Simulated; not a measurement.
# GeI4, PBE: a self-consistent calculation at fixed positions

Program: an electronic-structure code (development build), plane waves with its own PAW datasets. The cell is a known structure type with other elements put in, then strained and with its atoms displaced. It was generated, and needn't be a real material.

## Input

Lengths are in Å, energies in eV and positions fractional. Keys for the starting density, mixing and convergence are left out.

```yaml
crystal:
  lattice:
    - [5.935176, -0.088691, 0.043287]
    - [-0.088691, 5.867724, 0.026595]
    - [0.043287, 0.026595, 5.988365]
  atoms:
    - { symbol: Ge, position: [0.961239, 0.999968, 0.992312] }
    - { symbol: I, position: [0.218196, 0.239507, 0.251639] }
    - { symbol: I, position: [0.736892, 0.771885, 0.226267] }
    - { symbol: I, position: [0.217159, 0.755354, 0.763162] }
    - { symbol: I, position: [0.733253, 0.262197, 0.742784] }
kpoints:
  mp_grid: { grid: [3, 3, 3], shift: [0.0, 0.0, 0.0] }
magnetization:
  spin_polarized: false
scf:
  occupations: { method: gaussian, width: 0.0426 }
  lower_state_search: "off"
hamiltonian:
  pseudopotentials: { kind: paw }
  xc: pbe
basis:
  ecutwfc: 420
```

## Result

- Free energy: -34347.2921 eV per cell, -6869.4584 eV per atom (its zero depends on the PAW datasets)
- Energy extrapolated to zero smearing: -34347.2921 eV per cell
- Valence electrons: 82
- k-points at the start of the run: 14
- Spin: not polarised

Electrons near each atom are the smooth valence density's integral over a sphere (radii in Å: Ge 1.40, I 1.40). The spheres may overlap, only waves up to 11 Å⁻¹ are summed, and the values aren't ionic charges.

| Atom | Electrons |
|---|---|
| Ge 1 | 13.13 |
| I 2 | 15.09 |
| I 3 | 15.18 |
| I 4 | 15.11 |
| I 5 | 15.09 |

Long-wave Fourier components of the smooth valence density, as its integral over the cell times exp(-iG·r), in electrons:

| h k l | d, Å | Re | Im |
|---|---|---|---|
| 0 0 1 | 5.988 | 15.0 | 0.69 |
| 1 0 0 | 5.933 | 15.2 | 3.38 |
| 0 1 0 | 5.866 | 14.7 | -0.12 |
| 1 0 1 | 4.246 | 10.4 | 3.36 |
| 1 -1 0 | 4.235 | 10.7 | 1.78 |
| 0 1 1 | 4.210 | 11.0 | 1.07 |
| 1 0 -1 | 4.184 | 11.0 | 2.79 |
| 0 1 -1 | 4.171 | 11.4 | 6.19 |
| 1 1 0 | 4.110 | 10.8 | 2.58 |
| 1 -1 1 | 3.464 | 19.8 | -41.0 |
| 1 -1 -1 | 3.452 | 2.59 | 46.3 |
| 1 1 1 | 3.415 | 4.12 | 47.2 |
| 1 1 -1 | 3.362 | 13.3 | -41.2 |
| 0 0 2 | 2.994 | -30.1 | -1.11 |

This state isn't known to be the ground state.
